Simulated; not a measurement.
# SnLiAu, PBE: a self-consistent calculation at fixed positions

Program: an electronic-structure code (development build), plane waves with its own PAW datasets. The cell is a known structure type with other elements put in, then strained and with its atoms displaced. It was generated, and needn't be a real material.

## Input

Lengths are in Å, energies in eV and positions fractional. Keys for the starting density, mixing and convergence are left out.

```yaml
crystal:
  lattice:
    - [0.101696, 3.274692, 3.078244]
    - [3.11446, 0.039678, 3.140262]
    - [3.028595, 3.250845, 0.125543]
  atoms:
    - { symbol: Sn, position: [0.952724, 0.975277, 0.984205] }
    - { symbol: Li, position: [0.506202, 0.517682, 0.47472] }
    - { symbol: Au, position: [0.211171, 0.309262, 0.270179] }
kpoints:
  mp_grid: { grid: [5, 5, 5], shift: [0.0, 0.0, 0.0] }
magnetization:
  spin_polarized: false
scf:
  occupations: { method: fermi_dirac }
  lower_state_search: "off"
hamiltonian:
  pseudopotentials: { kind: paw }
  xc: pbe
basis:
  ecutwfc: 420
```

## Result

- Free energy: -19378.6919 eV per cell, -6459.5640 eV per atom (its zero depends on the PAW datasets)
- Energy extrapolated to zero smearing: -19378.6689 eV per cell
- Valence electrons: 36
- k-points at the start of the run: 63
- Spin: not polarised

Electrons near each atom are the smooth valence density's integral over a sphere (radii in Å: Sn 1.40, Li 1.40, Au 1.40). The spheres may overlap, only waves up to 11 Å⁻¹ are summed, and the values aren't ionic charges.

| Atom | Electrons |
|---|---|
| Sn 1 | 12.47 |
| Li 2 | 2.92 |
| Au 3 | 18.13 |

Long-wave Fourier components of the smooth valence density, as its integral over the cell times exp(-iG·r), in electrons:

| h k l | d, Å | Re | Im |
|---|---|---|---|
| 1 1 1 | 3.684 | 9.49 | 18.2 |
| 0 1 0 | 3.624 | 2.28 | -10.9 |
| 1 0 0 | 3.517 | 9.97 | -10.1 |
| 0 0 1 | 3.483 | 5.41 | -12.4 |
| 1 0 1 | 3.242 | -2.49 | 2.10 |
| 1 1 0 | 3.042 | -2.51 | 4.82 |
| 0 1 1 | 3.016 | -0.56 | 7.78 |
| 2 1 1 | 2.241 | 13.9 | 4.41 |
| 1 1 2 | 2.213 | 13.9 | 0.82 |
| 1 2 1 | 2.211 | 12.7 | -1.11 |
| 1 -1 0 | 2.204 | 14.0 | 5.65 |
| 0 1 -1 | 2.196 | 15.2 | -2.06 |
| 1 0 -1 | 2.079 | 13.8 | 3.48 |
| 2 1 2 | 1.956 | 0.57 | -2.66 |

This state isn't known to be the ground state.
